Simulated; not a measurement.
# Ag2Ce2, r2SCAN +U: a self-consistent calculation at fixed positions

Program: an electronic-structure code (development build), plane waves with its own PAW datasets. The cell matches entry 1509184 of the Crystallography Open Database, at 1.010 times its volume per atom.

## Input

Lengths are in Å, energies in eV and positions fractional. Keys for the starting density, mixing and convergence are left out.

```yaml
crystal:
  lattice:
    - [3.75171222, 0.0, 0.0]
    - [0.0, 7.50342445, 0.0]
    - [0.0, 0.0, 3.82395702]
  atoms:
    - { symbol: Ag, position: [0.0, 0.0, 0.0] }
    - { symbol: Ag, position: [0.0, 0.5, 0.0] }
    - { symbol: Ce, position: [0.5, 0.25, 0.5], spin: 1.0 }
    - { symbol: Ce, position: [0.5, 0.75, 0.5], spin: 1.0 }
kpoints:
  mp_grid: { grid: [5, 3, 5], shift: [0.0, 0.5, 0.0] }
magnetization:
  spin_polarized: true
scf:
  occupations: { method: methfessel_paxton, width: 0.264 }
hamiltonian:
  pseudopotentials: { kind: paw }
  xc: r2scan
  hubbard:
    projectors: all-electron-ortho-atomic
    sites: [{ species: Ce, l: f, u_eff: 3.36 }]
basis:
  ecutwfc: 500
```

## Result

- Free energy: -28387.5003 eV per cell, -7096.8751 eV per atom (its zero depends on the PAW datasets)
- Energy extrapolated to zero smearing: -28387.5025 eV per cell
- Valence electrons: 62
- k-points at the start of the run: 38 (the crystal's symmetry wasn't imposed)
- Spin: collinear
- Total spin moment of the cell: about 2.8 μB

Electrons near each atom are the smooth valence density's integral over a sphere (radii in Å: Ag 1.40, Ce 1.40). The spheres may overlap, only waves up to 11 Å⁻¹ are summed, and the values aren't ionic charges. The spin moments are the program's own, from other spheres that don't overlap.

| Atom | Electrons | Spin moment, μB |
|---|---|---|
| Ag 1 | 18.12 | 0.03 |
| Ag 2 | 18.12 | 0.03 |
| Ce 3 | 9.26 | 1.16 |
| Ce 4 | 9.26 | 1.16 |

Long-wave Fourier components of the smooth valence density, as its integral over the cell times exp(-iG·r), in electrons:

| h k l | d, Å | Re | Im |
|---|---|---|---|
| 0 0 1 | 3.824 | 16.6 | 0.00 |
| 0 2 0 | 3.752 | 16.7 | 0.00 |
| 1 0 0 | 3.752 | 16.7 | 0.00 |
| 0 2 1 | 2.678 | 30.4 | 0.00 |
| 0 2 -1 | 2.678 | 30.4 | 0.00 |
| 1 0 1 | 2.678 | 30.4 | 0.00 |
| 1 0 -1 | 2.678 | 30.4 | 0.00 |
| 1 2 0 | 2.653 | 30.0 | 0.00 |
| 1 -2 0 | 2.653 | 30.0 | 0.00 |
| 1 2 1 | 2.180 | 14.1 | 0.00 |
| 1 2 -1 | 2.180 | 14.1 | 0.00 |
| 1 -2 1 | 2.180 | 14.0 | 0.00 |
| 1 -2 -1 | 2.180 | 14.0 | 0.00 |
| 0 0 2 | 1.912 | 18.1 | 0.00 |

This state isn't known to be the ground state. An open f shell has many self-consistent states, and a run often ends in a higher one.
